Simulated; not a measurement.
# Fe2Cl2Hg2, r2SCAN: a self-consistent calculation at fixed positions

Program: an electronic-structure code (development build), plane waves with its own PAW datasets. The cell is a known structure type with other elements put in, at an estimated volume. It was generated, and needn't be a real material.

## Input

Lengths are in Å, energies in eV and positions fractional. Keys for the starting density, mixing and convergence are left out.

```yaml
crystal:
  lattice:
    - [4.274687, 0.0, 0.0]
    - [0.0, 8.953094, 0.0]
    - [0.0, 0.0, 3.734131]
  atoms:
    - { symbol: Fe, position: [0.25, 0.11568, 0.75] }
    - { symbol: Fe, position: [0.75, 0.88432, 0.25] }
    - { symbol: Cl, position: [0.25, 0.33003, 0.25] }
    - { symbol: Cl, position: [0.75, 0.66997, 0.75] }
    - { symbol: Hg, position: [0.25, 0.95168, 0.25] }
    - { symbol: Hg, position: [0.75, 0.04832, 0.75] }
kpoints:
  mp_grid: { grid: [4, 2, 5], shift: [0.0, 0.0, 0.5] }
magnetization:
  spin_polarized: false
scf:
  occupations: { method: methfessel_paxton, width: 0.0916 }
  lower_state_search: "off"
hamiltonian:
  pseudopotentials: { kind: paw }
  xc: r2scan
basis:
  ecutwfc: 500
```

## Result

- Free energy: -38786.9576 eV per cell, -6464.4929 eV per atom (its zero depends on the PAW datasets)
- Energy extrapolated to zero smearing: -38786.9587 eV per cell
- Valence electrons: 86
- k-points at the start of the run: 18
- Spin: not polarised

Electrons near each atom are the smooth valence density's integral over a sphere (radii in Å: Fe 1.40, Cl 1.28, Hg 1.40). The spheres may overlap, only waves up to 11 Å⁻¹ are summed, and the values aren't ionic charges.

| Atom | Electrons |
|---|---|
| Fe 1 | 16.29 |
| Fe 2 | 16.29 |
| Cl 3 | 6.07 |
| Cl 4 | 6.07 |
| Hg 5 | 19.23 |
| Hg 6 | 19.23 |

Long-wave Fourier components of the smooth valence density, as its integral over the cell times exp(-iG·r), in electrons:

| h k l | d, Å | Re | Im |
|---|---|---|---|
| 0 1 0 | 8.953 | 52.3 | 0.00 |
| 0 2 0 | 4.476 | 23.9 | 0.00 |
| 1 1 0 | 3.858 | -16.2 | 0.00 |
| 1 -1 0 | 3.858 | 16.2 | 0.00 |
| 0 1 1 | 3.446 | 17.2 | 0.00 |
| 0 1 -1 | 3.446 | -17.2 | 0.00 |
| 1 2 0 | 3.092 | -2.57 | 0.00 |
| 1 -2 0 | 3.092 | 2.57 | 0.00 |
| 0 3 0 | 2.984 | 9.43 | 0.00 |
| 0 2 1 | 2.868 | 41.4 | 0.00 |
| 0 2 -1 | 2.868 | -41.4 | 0.00 |
| 1 0 1 | 2.812 | -7.71 | 0.00 |
| 1 0 -1 | 2.812 | 7.71 | 0.00 |
| 1 1 1 | 2.683 | -2.70 | 0.00 |

This state isn't known to be the ground state.
